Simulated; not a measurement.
# Tm3SiMn3Ga2, PBE: a self-consistent calculation at fixed positions

Program: an electronic-structure code (development build), plane waves with its own PAW datasets. The cell matches entry 1532930 of the Crystallography Open Database, at 1.036 times its volume per atom.

## Input

Lengths are in Å, energies in eV and positions fractional. Keys for the starting density, mixing and convergence are left out.

```yaml
crystal:
  lattice:
    - [3.477863, 6.023831, 0.0]
    - [-3.477863, 6.023831, 0.0]
    - [0.0, 0.0, 4.238187]
  atoms:
    - { symbol: Tm, position: [0.568, 0.432, 0.5] }
    - { symbol: Tm, position: [0.432, 0.0, 0.5] }
    - { symbol: Tm, position: [0.0, 0.568, 0.5] }
    - { symbol: Si, position: [0.0, 0.0, 0.5] }
    - { symbol: Mn, position: [0.242, 0.758, 0.0] }
    - { symbol: Mn, position: [0.758, 0.0, 0.0] }
    - { symbol: Mn, position: [0.0, 0.242, 0.0] }
    - { symbol: Ga, position: [0.3333, 0.3334, 0.0] }
    - { symbol: Ga, position: [0.6667, 0.6666, 0.0] }
kpoints:
  mp_grid: { grid: [3, 3, 4], shift: [0.0, 0.0, 0.0] }
magnetization:
  spin_polarized: false
scf:
  occupations: { method: fermi_dirac }
  lower_state_search: "off"
hamiltonian:
  pseudopotentials: { kind: paw }
  xc: pbe
basis:
  ecutwfc: 420
```

## Result

- Free energy: -58631.8160 eV per cell, -6514.6462 eV per atom (its zero depends on the PAW datasets)
- Energy extrapolated to zero smearing: -58631.0664 eV per cell
- Valence electrons: 144
- k-points at the start of the run: 12
- Spin: not polarised

Electrons near each atom are the smooth valence density's integral over a sphere (radii in Å: Tm 1.40, Si 1.40, Mn 1.40, Ga 1.40). The spheres may overlap, only waves up to 11 Å⁻¹ are summed, and the values aren't ionic charges.

| Atom | Electrons |
|---|---|
| Tm 1 | 20.86 |
| Tm 2 | 20.86 |
| Tm 3 | 20.86 |
| Si 4 | 3.17 |
| Mn 5 | 14.23 |
| Mn 6 | 14.23 |
| Mn 7 | 14.23 |
| Ga 8 | 12.17 |
| Ga 9 | 12.17 |

Long-wave Fourier components of the smooth valence density, as its integral over the cell times exp(-iG·r), in electrons:

| h k l | d, Å | Re | Im |
|---|---|---|---|
| 0 1 0 | 6.024 | -10.7 | 0.00 |
| 1 0 0 | 6.024 | -10.6 | 0.00 |
| 1 1 0 | 6.024 | -10.6 | 0.00 |
| 0 0 1 | 4.238 | 0.61 | 0.00 |
| 1 -1 0 | 3.478 | -8.80 | -5.52 |
| 1 2 0 | 3.478 | -8.80 | -5.52 |
| 2 1 0 | 3.478 | -8.80 | 5.52 |
| 0 1 1 | 3.466 | 15.0 | 0.00 |
| 0 1 -1 | 3.466 | 15.0 | 0.00 |
| 1 0 1 | 3.466 | 15.0 | 0.00 |
| 1 0 -1 | 3.466 | 15.0 | 0.00 |
| 1 1 1 | 3.466 | 15.0 | 0.00 |
| 1 1 -1 | 3.466 | 15.0 | 0.00 |
| 0 2 0 | 3.012 | 18.2 | 0.00 |

This state isn't known to be the ground state.
